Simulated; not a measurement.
# O4Au2In2F, r2SCAN: a self-consistent calculation at fixed positions

Program: an electronic-structure code (development build), plane waves with its own PAW datasets. The cell is a crystal's, with a point defect. It was generated, and needn't be a real material.

## Input

Lengths are in Å, energies in eV and positions fractional. Keys for the starting density, mixing and convergence are left out.

```yaml
crystal:
  lattice:
    - [1.717236, 2.989851, -0.007383]
    - [-1.758241, 3.013526, 0.002423]
    - [-0.036829, -0.010755, 13.087151]
  atoms:
    - { symbol: O, position: [0.320894, 0.331041, 0.08773] }
    - { symbol: O, position: [0.671727, 0.671626, 0.591275] }
    - { symbol: O, position: [0.335895, 0.31312, 0.416271] }
    - { symbol: O, position: [0.672365, 0.661281, 0.920038] }
    - { symbol: Au, position: [0.344833, 0.330186, 0.240704] }
    - { symbol: Au, position: [0.639085, 0.692307, 0.750464] }
    - { symbol: In, position: [0.978829, 0.018759, 0.995614] }
    - { symbol: In, position: [0.995517, 0.006225, 0.502156] }
    - { symbol: F, position: [0.352795, 0.256944, 0.631001] }
kpoints:
  mp_grid: { grid: [6, 6, 2], shift: [0.0, 0.0, 0.0] }
magnetization:
  spin_polarized: false
scf:
  occupations: { method: fermi_dirac }
  lower_state_search: "off"
hamiltonian:
  pseudopotentials: { kind: paw }
  xc: r2scan
basis:
  ecutwfc: 500
```

## Result

- Free energy: -40628.0637 eV per cell, -4514.2293 eV per atom (its zero depends on the PAW datasets)
- Energy extrapolated to zero smearing: -40627.9965 eV per cell
- Valence electrons: 95
- k-points at the start of the run: 40
- Spin: not polarised

Electrons near each atom are the smooth valence density's integral over a sphere (radii in Å: O 0.95, Au 1.40, In 1.40, F 0.96). The spheres may overlap, only waves up to 11 Å⁻¹ are summed, and the values aren't ionic charges.

| Atom | Electrons |
|---|---|
| O 1 | 5.64 |
| O 2 | 5.60 |
| O 3 | 5.58 |
| O 4 | 5.63 |
| Au 5 | 17.73 |
| Au 6 | 17.68 |
| In 7 | 11.30 |
| In 8 | 11.26 |
| F 9 | 6.70 |

Long-wave Fourier components of the smooth valence density, as its integral over the cell times exp(-iG·r), in electrons:

| h k l | d, Å | Re | Im |
|---|---|---|---|
| 0 0 1 | 13.087 | -3.45 | 5.58 |
| 0 0 2 | 6.543 | -1.28 | -8.71 |
| 0 0 3 | 4.362 | 2.81 | 4.74 |
| 0 0 4 | 3.272 | 25.2 | 5.06 |
| 0 1 0 | 3.026 | -3.54 | -6.27 |
| 1 1 0 | 3.002 | -10.2 | 3.41 |
| 1 0 0 | 2.990 | -10.8 | -3.85 |
| 0 1 1 | 2.950 | -25.6 | 4.12 |
| 0 1 -1 | 2.945 | 23.8 | 1.57 |
| 1 1 -1 | 2.927 | -22.3 | 0.96 |
| 1 1 1 | 2.924 | 27.6 | -4.75 |
| 1 0 -1 | 2.918 | 24.9 | 6.20 |
| 1 0 1 | 2.911 | -20.8 | 0.28 |
| 0 1 2 | 2.750 | 13.2 | -0.16 |

This state isn't known to be the ground state.
